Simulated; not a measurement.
# AlSi, PBE: a self-consistent calculation at fixed positions

Program: an electronic-structure code (development build), plane waves with its own PAW datasets. The system is an isolated atom, molecule or cluster in a periodic box.

## Input

Lengths are in Å, energies in eV and positions fractional. Keys for the starting density, mixing and convergence are left out.

```yaml
crystal:
  lattice:
    - [11.695649, 0.0, 0.0]
    - [0.0, 12.134115, 0.0]
    - [0.0, 0.0, 14.688714]
  atoms:
    - { symbol: Al, position: [0.312877, 0.046931, 0.106518] }
    - { symbol: Si, position: [0.22085, 0.004861, 0.902199] }
kpoints:
  mp_grid: { grid: [1, 1, 1], shift: [0.0, 0.0, 0.0] }
magnetization:
  spin_polarized: false
scf:
  occupations: { method: methfessel_paxton, width: 0.2013 }
  lower_state_search: "off"
hamiltonian:
  pseudopotentials: { kind: paw }
  xc: pbe
basis:
  ecutwfc: 420
```

## Result

- Free energy: -1166.4806 eV per cell, -583.2403 eV per atom (its zero depends on the PAW datasets)
- Energy extrapolated to zero smearing: -1166.4532 eV per cell
- Valence electrons: 7
- k-points at the start of the run: 1
- Spin: not polarised

Electrons near each atom are the smooth valence density's integral over a sphere (radii in Å: Al 1.40, Si 1.40). The spheres may overlap, only waves up to 11 Å⁻¹ are summed, and the values aren't ionic charges.

| Atom | Electrons |
|---|---|
| Al 1 | 1.53 |
| Si 2 | 2.59 |

Long-wave Fourier components of the smooth valence density, as its integral over the cell times exp(-iG·r), in electrons:

| h k l | d, Å | Re | Im |
|---|---|---|---|
| 0 0 1 | 14.689 | 5.20 | 0.57 |
| 0 1 0 | 12.134 | 6.26 | -0.87 |
| 1 0 0 | 11.696 | -0.31 | -6.06 |
| 0 1 1 | 9.355 | 4.26 | -0.02 |
| 0 1 -1 | 9.355 | 5.06 | -1.24 |
| 1 0 1 | 9.150 | 0.45 | -3.53 |
| 1 0 -1 | 9.150 | -0.82 | -5.52 |
| 1 1 0 | 8.421 | -0.96 | -5.18 |
| 1 -1 0 | 8.421 | 0.49 | -5.69 |
| 0 0 2 | 7.344 | 1.50 | 0.97 |
| 1 1 1 | 7.306 | 0.16 | -2.70 |
| 1 1 -1 | 7.306 | -1.49 | -5.09 |
| 1 -1 1 | 7.306 | 0.87 | -3.68 |
| 1 -1 -1 | 7.306 | -0.09 | -4.80 |

This state isn't known to be the ground state.
